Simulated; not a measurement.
# CaB3Si, PBE: a self-consistent calculation at fixed positions

Program: an electronic-structure code (development build), plane waves with its own PAW datasets. The cell is a known structure type with other elements put in, then strained and with its atoms displaced. It was generated, and needn't be a real material.

## Input

Lengths are in Å, energies in eV and positions fractional. Keys for the starting density, mixing and convergence are left out.

```yaml
crystal:
  lattice:
    - [3.672338, -0.02002, -0.018134]
    - [-0.02002, 3.510021, -0.090143]
    - [-0.018134, -0.090143, 3.426455]
  atoms:
    - { symbol: Ca, position: [0.489687, 0.536736, 0.494725] }
    - { symbol: B, position: [0.49888, 0.992832, 0.005112] }
    - { symbol: B, position: [0.975823, 0.499715, 0.00435] }
    - { symbol: B, position: [0.045009, 0.985874, 0.501173] }
    - { symbol: Si, position: [0.019385, 0.988724, 0.019092] }
kpoints:
  mp_grid: { grid: [5, 5, 5], shift: [0.0, 0.0, 0.0] }
magnetization:
  spin_polarized: false
scf:
  occupations: { method: gaussian, width: 0.1438 }
  lower_state_search: "off"
hamiltonian:
  pseudopotentials: { kind: paw }
  xc: pbe
basis:
  ecutwfc: 420
```

## Result

- Free energy: -2910.4539 eV per cell, -582.0908 eV per atom (its zero depends on the PAW datasets)
- Energy extrapolated to zero smearing: -2910.4456 eV per cell
- Valence electrons: 23
- k-points at the start of the run: 63
- Spin: not polarised

Electrons near each atom are the smooth valence density's integral over a sphere (radii in Å: Ca 1.40, B 1.15, Si 1.40). The spheres may overlap, only waves up to 11 Å⁻¹ are summed, and the values aren't ionic charges.

| Atom | Electrons |
|---|---|
| Ca 1 | 9.27 |
| B 2 | 3.20 |
| B 3 | 3.29 |
| B 4 | 3.41 |
| Si 5 | 6.23 |

Long-wave Fourier components of the smooth valence density, as its integral over the cell times exp(-iG·r), in electrons:

| h k l | d, Å | Re | Im |
|---|---|---|---|
| 1 0 0 | 3.672 | -3.13 | -0.93 |
| 0 1 0 | 3.506 | -2.89 | 1.87 |
| 0 0 1 | 3.423 | -3.08 | -0.52 |
| 1 -1 0 | 2.551 | 4.27 | 0.76 |
| 1 1 0 | 2.521 | 4.44 | -1.24 |
| 1 0 -1 | 2.517 | 4.48 | 0.56 |
| 0 1 -1 | 2.516 | 4.24 | -1.13 |
| 1 0 1 | 2.491 | 4.37 | 0.69 |
| 0 1 1 | 2.388 | 3.99 | -0.95 |
| 1 -1 1 | 2.076 | -5.22 | -1.10 |
| 1 1 -1 | 2.075 | -5.36 | 0.71 |
| 1 -1 -1 | 2.016 | -4.98 | -0.83 |
| 1 1 1 | 1.988 | -4.98 | 0.45 |
| 2 0 0 | 1.836 | 4.04 | 0.31 |

This state isn't known to be the ground state.
